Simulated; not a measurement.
# Al2N6, PBE: a self-consistent calculation at fixed positions

Program: an electronic-structure code (development build), plane waves with its own PAW datasets. The cell is a known structure type with other elements put in, at an estimated volume. It was generated, and needn't be a real material.

## Input

Lengths are in Å, energies in eV and positions fractional. Keys for the starting density, mixing and convergence are left out.

```yaml
crystal:
  lattice:
    - [2.316884, 4.012958, 0.0]
    - [-2.316884, 4.012958, 0.0]
    - [0.0, -2.675305, 4.104496]
  atoms:
    - { symbol: Al, position: [0.0, 0.0, 0.0] }
    - { symbol: Al, position: [0.5, 0.5, 0.5] }
    - { symbol: "N", position: [0.878, 0.622, 0.75] }
    - { symbol: "N", position: [0.25, 0.878, 0.75] }
    - { symbol: "N", position: [0.622, 0.25, 0.75] }
    - { symbol: "N", position: [0.122, 0.378, 0.25] }
    - { symbol: "N", position: [0.75, 0.122, 0.25] }
    - { symbol: "N", position: [0.378, 0.75, 0.25] }
kpoints:
  mp_grid: { grid: [5, 5, 5], shift: [0.0, 0.0, 0.5] }
magnetization:
  spin_polarized: false
scf:
  occupations: { method: fermi_dirac }
  lower_state_search: "off"
hamiltonian:
  pseudopotentials: { kind: paw }
  xc: pbe
basis:
  ecutwfc: 420
```

## Result

- Free energy: -3361.0249 eV per cell, -420.1281 eV per atom (its zero depends on the PAW datasets)
- Energy extrapolated to zero smearing: -3360.9344 eV per cell
- Valence electrons: 36
- k-points at the start of the run: 19
- Spin: not polarised

Electrons near each atom are the smooth valence density's integral over a sphere (radii in Å: Al 1.40, N 1.02). The spheres may overlap, only waves up to 11 Å⁻¹ are summed, and the values aren't ionic charges.

| Atom | Electrons |
|---|---|
| Al 1 | 5.57 |
| Al 2 | 5.57 |
| N 3 | 4.60 |
| N 4 | 4.60 |
| N 5 | 4.60 |
| N 6 | 4.60 |
| N 7 | 4.60 |
| N 8 | 4.60 |

Long-wave Fourier components of the smooth valence density, as its integral over the cell times exp(-iG·r), in electrons:

| h k l | d, Å | Re | Im |
|---|---|---|---|
| 0 1 -1 | 3.362 | 4.51 | 0.00 |
| 1 0 -1 | 3.362 | 4.51 | 0.00 |
| 1 1 0 | 3.362 | 4.51 | 0.00 |
| 0 1 1 | 2.442 | -1.55 | 0.00 |
| 1 0 1 | 2.442 | -1.55 | 0.00 |
| 1 1 -2 | 2.442 | -1.55 | 0.00 |
| 1 2 -1 | 2.317 | -6.82 | 0.00 |
| 1 -1 0 | 2.317 | -6.82 | 0.00 |
| 2 1 -1 | 2.317 | -6.82 | 0.00 |
| 0 0 2 | 2.052 | -12.7 | 0.00 |
| 1 2 0 | 2.018 | 9.84 | 0.00 |
| 1 2 -2 | 2.018 | -9.84 | 0.00 |
| 1 -1 1 | 2.018 | 9.84 | 0.00 |
| 1 -1 -1 | 2.018 | -9.84 | 0.00 |

This state isn't known to be the ground state.
